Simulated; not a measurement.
# Si4Nd4Ca4, PBE: a self-consistent calculation at fixed positions

Program: an electronic-structure code (development build), plane waves with its own PAW datasets. The cell is a known structure type with other elements put in, then strained and with its atoms displaced. It was generated, and needn't be a real material.

## Input

Lengths are in Å, energies in eV and positions fractional. Keys for the starting density, mixing and convergence are left out.

```yaml
crystal:
  lattice:
    - [7.969691, -0.10388, -0.05121]
    - [-0.063343, 4.754567, 0.042527]
    - [-0.057917, 0.078879, 8.855202]
  atoms:
    - { symbol: Si, position: [0.257338, 0.244655, 0.379724] }
    - { symbol: Si, position: [0.231142, 0.757816, 0.890707] }
    - { symbol: Si, position: [0.7698, 0.233436, 0.124896] }
    - { symbol: Si, position: [0.738153, 0.770158, 0.598354] }
    - { symbol: Nd, position: [0.003227, 0.258346, 0.674066] }
    - { symbol: Nd, position: [0.487212, 0.718775, 0.169925] }
    - { symbol: Nd, position: [0.525936, 0.239993, 0.815811] }
    - { symbol: Nd, position: [0.977746, 0.718816, 0.316815] }
    - { symbol: Ca, position: [0.133939, 0.256368, 0.077943] }
    - { symbol: Ca, position: [0.373778, 0.745663, 0.572274] }
    - { symbol: Ca, position: [0.643126, 0.274144, 0.426549] }
    - { symbol: Ca, position: [0.851566, 0.745609, 0.939969] }
kpoints:
  mp_grid: { grid: [3, 4, 2], shift: [0.0, 0.5, 0.0] }
magnetization:
  spin_polarized: false
scf:
  occupations: { method: fermi_dirac }
  lower_state_search: "off"
hamiltonian:
  pseudopotentials: { kind: paw }
  xc: pbe
basis:
  ecutwfc: 420
```

## Result

- Free energy: -39132.1340 eV per cell, -3261.0112 eV per atom (its zero depends on the PAW datasets)
- Energy extrapolated to zero smearing: -39130.6761 eV per cell
- Valence electrons: 112
- k-points at the start of the run: 12
- Spin: not polarised

Electrons near each atom are the smooth valence density's integral over a sphere (radii in Å: Si 1.40, Nd 1.40, Ca 1.40). The spheres may overlap, only waves up to 11 Å⁻¹ are summed, and the values aren't ionic charges.

| Atom | Electrons |
|---|---|
| Si 1 | 3.14 |
| Si 2 | 3.12 |
| Si 3 | 3.21 |
| Si 4 | 3.20 |
| Nd 5 | 11.46 |
| Nd 6 | 11.48 |
| Nd 7 | 11.48 |
| Nd 8 | 11.50 |
| Ca 9 | 8.57 |
| Ca 10 | 8.52 |
| Ca 11 | 8.58 |
| Ca 12 | 8.54 |

Long-wave Fourier components of the smooth valence density, as its integral over the cell times exp(-iG·r), in electrons:

| h k l | d, Å | Re | Im |
|---|---|---|---|
| 0 0 1 | 8.854 | 0.16 | -1.47 |
| 1 0 0 | 7.967 | -0.05 | 3.63 |
| 1 0 -1 | 5.960 | 1.19 | 1.16 |
| 1 0 1 | 5.886 | 0.22 | -2.13 |
| 0 1 0 | 4.753 | -4.82 | -0.28 |
| 0 0 2 | 4.427 | -3.54 | -2.61 |
| 0 1 1 | 4.219 | 15.4 | 5.22 |
| 0 1 -1 | 4.157 | -13.3 | -2.33 |
| 1 -1 0 | 4.130 | -0.81 | 1.05 |
| 1 1 0 | 4.035 | -0.21 | -1.67 |
| 2 0 0 | 3.984 | 21.3 | 0.46 |
| 1 0 -2 | 3.890 | 10.3 | 0.51 |
| 1 0 2 | 3.849 | -11.0 | 0.02 |
| 1 -1 -1 | 3.774 | 12.3 | 3.30 |

This state isn't known to be the ground state.
